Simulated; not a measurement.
# SHI, a composed functional: a self-consistent calculation at fixed positions

Program: an electronic-structure code (development build), plane waves with its own PAW datasets. The system is an isolated atom, molecule or cluster in a periodic box.

## Input

Lengths are in Å, energies in eV and positions fractional. Keys for the starting density, mixing and convergence are left out.

```yaml
crystal:
  lattice:
    - [14.243389, 0.0, 0.0]
    - [0.0, 11.479264, 0.0]
    - [0.0, 0.0, 12.329546]
  atoms:
    - { symbol: S, position: [0.458661356, 0.511768931, 0.454561214] }
    - { symbol: H, position: [0.393483141, 0.498740219, 0.53639754] }
    - { symbol: I, position: [0.606516859, 0.488231069, 0.545438786] }
kpoints:
  mp_grid: { grid: [1, 1, 1], shift: [0.0, 0.0, 0.0] }
magnetization:
  spin_polarized: false
scf:
  occupations: { method: fermi_dirac }
  lower_state_search: "off"
hamiltonian:
  pseudopotentials: { kind: paw }
  xc: { exchange: r2scan, correlation: pbesol }
basis:
  ecutwfc: 500
```

## Result

- Free energy: -8461.9989 eV per cell, -2820.6663 eV per atom (its zero depends on the PAW datasets)
- Energy extrapolated to zero smearing: -8461.9989 eV per cell
- Valence electrons: 24
- k-points at the start of the run: 1
- Spin: not polarised

Electrons near each atom are the smooth valence density's integral over a sphere (radii in Å: S 1.32, H 0.66, I 1.40). The spheres may overlap, only waves up to 11 Å⁻¹ are summed, and the values aren't ionic charges.

| Atom | Electrons |
|---|---|
| S 1 | 5.40 |
| H 2 | 0.73 |
| I 3 | 15.05 |

Long-wave Fourier components of the smooth valence density, as its integral over the cell times exp(-iG·r), in electrons:

| h k l | d, Å | Re | Im |
|---|---|---|---|
| 1 0 0 | 14.243 | -19.4 | 8.21 |
| 0 0 1 | 12.329 | -22.1 | 3.15 |
| 0 1 0 | 11.479 | -22.8 | -0.78 |
| 1 0 1 | 9.322 | 14.8 | -9.78 |
| 1 0 -1 | 9.322 | 20.9 | -5.44 |
| 1 1 0 | 8.938 | 19.2 | -7.33 |
| 1 -1 0 | 8.938 | 17.6 | -8.40 |
| 0 1 1 | 8.402 | 21.4 | -2.32 |
| 0 1 -1 | 8.402 | 20.6 | 3.78 |
| 1 1 1 | 7.237 | -15.1 | 9.07 |
| 1 1 -1 | 7.237 | -20.3 | 4.52 |
| 1 -1 1 | 7.237 | -13.0 | 9.74 |
| 1 -1 -1 | 7.237 | -19.5 | 5.84 |
| 2 0 0 | 7.122 | 8.34 | -11.5 |

This state isn't known to be the ground state.
